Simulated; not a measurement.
# As4O6KH3, PBE: a self-consistent calculation at fixed positions

Program: an electronic-structure code (development build), plane waves with its own PAW datasets. The cell is a slab in vacuum. It was generated, and needn't be a real material.

## Input

Lengths are in Å, energies in eV and positions fractional. Keys for the starting density, mixing and convergence are left out.

```yaml
crystal:
  lattice:
    - [5.253783, 0.0, 0.0]
    - [2.609966, -4.537123, 0.0]
    - [0.0, 0.0, 25.4484988]
  atoms:
    - { symbol: As, position: [0.685486, 0.649415, 0.57979245] }
    - { symbol: As, position: [0.337181, 0.322978, 0.58083074] }
    - { symbol: As, position: [0.66985, 0.667029, 0.3751895] }
    - { symbol: As, position: [0.334279, 0.330872, 0.37612153] }
    - { symbol: O, position: [0.494426, 0.498074, 0.54197715] }
    - { symbol: O, position: [0.999675, 0.496424, 0.54291196] }
    - { symbol: O, position: [0.499428, 0.992324, 0.54315434] }
    - { symbol: O, position: [0.003226, 0.499992, 0.41532863] }
    - { symbol: O, position: [0.506369, 0.496535, 0.41472302] }
    - { symbol: O, position: [0.49094, 0.004147, 0.41308328] }
    - { symbol: K, position: [0.00352, 0.989978, 0.47789136] }
    - { symbol: H, position: [0.010057, 0.984285, 0.66599209] }
    - { symbol: H, position: [0.004861, 0.993929, 0.62233458] }
    - { symbol: H, position: [0.006342, 0.99504, 0.33400791] }
kpoints:
  mp_grid: { grid: [4, 4, 1], shift: [0.0, 0.0, 0.0] }
magnetization:
  spin_polarized: false
scf:
  occupations: { method: fermi_dirac, width: 0.0448 }
  lower_state_search: "off"
hamiltonian:
  pseudopotentials: { kind: paw }
  xc: pbe
efield:
  axis: 3
  dipole_correction: true
  amplitude: 0.296
basis:
  ecutwfc: 420
```

## Result

- Free energy: -24409.9075 eV per cell, -1743.5648 eV per atom (its zero depends on the PAW datasets)
- Energy extrapolated to zero smearing: -24409.8814 eV per cell
- Valence electrons: 108
- k-points at the start of the run: 10
- Spin: not polarised

Electrons near each atom are the smooth valence density's integral over a sphere (radii in Å: As 1.40, O 0.95, K 1.40, H 0.66). The spheres may overlap, only waves up to 11 Å⁻¹ are summed, and the values aren't ionic charges.

| Atom | Electrons |
|---|---|
| As 1 | 15.25 |
| As 2 | 15.09 |
| As 3 | 14.91 |
| As 4 | 15.11 |
| O 5 | 5.76 |
| O 6 | 5.84 |
| O 7 | 5.78 |
| O 8 | 5.77 |
| O 9 | 5.77 |
| O 10 | 5.82 |
| K 11 | 7.80 |
| H 12 | 0.54 |
| H 13 | 0.56 |
| H 14 | 0.52 |

Long-wave Fourier components of the smooth valence density, as its integral over the cell times exp(-iG·r), in electrons:

| h k l | d, Å | Re | Im |
|---|---|---|---|
| 0 0 1 | 25.448 | -90.4 | -11.7 |
| 0 0 2 | 12.724 | 46.6 | 12.6 |
| 0 0 3 | 8.483 | 1.79 | 0.38 |
| 0 0 4 | 6.362 | -34.7 | -20.3 |
| 0 0 5 | 5.090 | 43.8 | 35.4 |
| 1 0 0 | 4.554 | -24.4 | 0.29 |
| 1 1 0 | 4.539 | -26.4 | -0.13 |
| 0 1 0 | 4.537 | -25.9 | -0.80 |
| 1 0 1 | 4.483 | 19.4 | 3.65 |
| 1 0 -1 | 4.483 | 19.9 | -4.09 |
| 1 1 1 | 4.469 | 21.4 | 3.48 |
| 1 1 -1 | 4.469 | 21.3 | -3.28 |
| 0 1 1 | 4.467 | 21.4 | 3.74 |
| 0 1 -1 | 4.467 | 20.6 | -2.40 |

This state isn't known to be the ground state.
